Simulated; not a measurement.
# Mn2Fe2O6, r2SCAN: a self-consistent calculation at fixed positions

Program: an electronic-structure code (development build), plane waves with its own PAW datasets. The cell is a known structure type with other elements put in, at an estimated volume. It was generated, and needn't be a real material.

## Input

Lengths are in Å, energies in eV and positions fractional. Keys for the starting density, mixing and convergence are left out.

```yaml
crystal:
  lattice:
    - [5.02790299, 0.0, 0.0]
    - [-2.51395199, 4.35429348, 0.0]
    - [0.0, -2.90285899, 4.65931783]
  atoms:
    - { symbol: Mn, position: [0.3602, 0.7204, 0.0806] }
    - { symbol: Mn, position: [0.6398, 0.2796, 0.9194] }
    - { symbol: Fe, position: [0.1478, 0.2956, 0.4434] }
    - { symbol: Fe, position: [0.8522, 0.7044, 0.5566] }
    - { symbol: O, position: [0.5626, 0.5144, 0.7278] }
    - { symbol: O, position: [0.2134, 0.776, 0.7278] }
    - { symbol: O, position: [0.9518, 0.1652, 0.7278] }
    - { symbol: O, position: [0.4374, 0.4856, 0.2722] }
    - { symbol: O, position: [0.7866, 0.224, 0.2722] }
    - { symbol: O, position: [0.0482, 0.8348, 0.2722] }
kpoints:
  mp_grid: { grid: [4, 5, 4], shift: [0.5, 0.5, 0.0] }
magnetization:
  spin_polarized: false
scf:
  occupations: { method: fermi_dirac }
  lower_state_search: "off"
hamiltonian:
  pseudopotentials: { kind: paw }
  xc: r2scan
basis:
  ecutwfc: 500
```

## Result

- Free energy: -20185.7264 eV per cell, -2018.5726 eV per atom (its zero depends on the PAW datasets)
- Energy extrapolated to zero smearing: -20185.4835 eV per cell
- Valence electrons: 98
- k-points at the start of the run: 40
- Spin: not polarised

Electrons near each atom are the smooth valence density's integral over a sphere (radii in Å: Mn 1.40, Fe 1.40, O 0.95). The spheres may overlap, only waves up to 11 Å⁻¹ are summed, and the values aren't ionic charges.

| Atom | Electrons |
|---|---|
| Mn 1 | 14.34 |
| Mn 2 | 14.34 |
| Fe 3 | 16.91 |
| Fe 4 | 16.91 |
| O 5 | 5.68 |
| O 6 | 5.68 |
| O 7 | 5.68 |
| O 8 | 5.68 |
| O 9 | 5.68 |
| O 10 | 5.68 |

Long-wave Fourier components of the smooth valence density, as the integral over the cell of the density times exp(-iG·r), in electrons:

| h k l | d, Å | Re | Im |
|---|---|---|---|
| 0 0 1 | 4.659 | -7.99 | 0.00 |
| 1 0 0 | 4.157 | 3.00 | 0.00 |
| 0 1 -1 | 4.157 | 3.00 | 0.00 |
| 1 -1 0 | 4.157 | 3.00 | 0.00 |
| 0 1 0 | 3.696 | -14.4 | 0.00 |
| 1 0 -1 | 3.696 | -14.4 | 0.00 |
| 1 -1 1 | 3.696 | -14.4 | 0.00 |
| 0 1 -2 | 2.725 | -33.9 | 0.00 |
| 1 0 1 | 2.725 | -33.9 | 0.00 |
| 1 -1 -1 | 2.725 | -33.9 | 0.00 |
| 1 1 -1 | 2.514 | 27.5 | 0.00 |
| 1 -2 1 | 2.514 | 27.5 | 0.00 |
| 2 -1 0 | 2.514 | 27.5 | 0.00 |
| 0 1 1 | 2.353 | 2.91 | 0.00 |

This state isn't known to be the ground state. Spin polarisation was switched off, and a magnetic state may lie much lower.
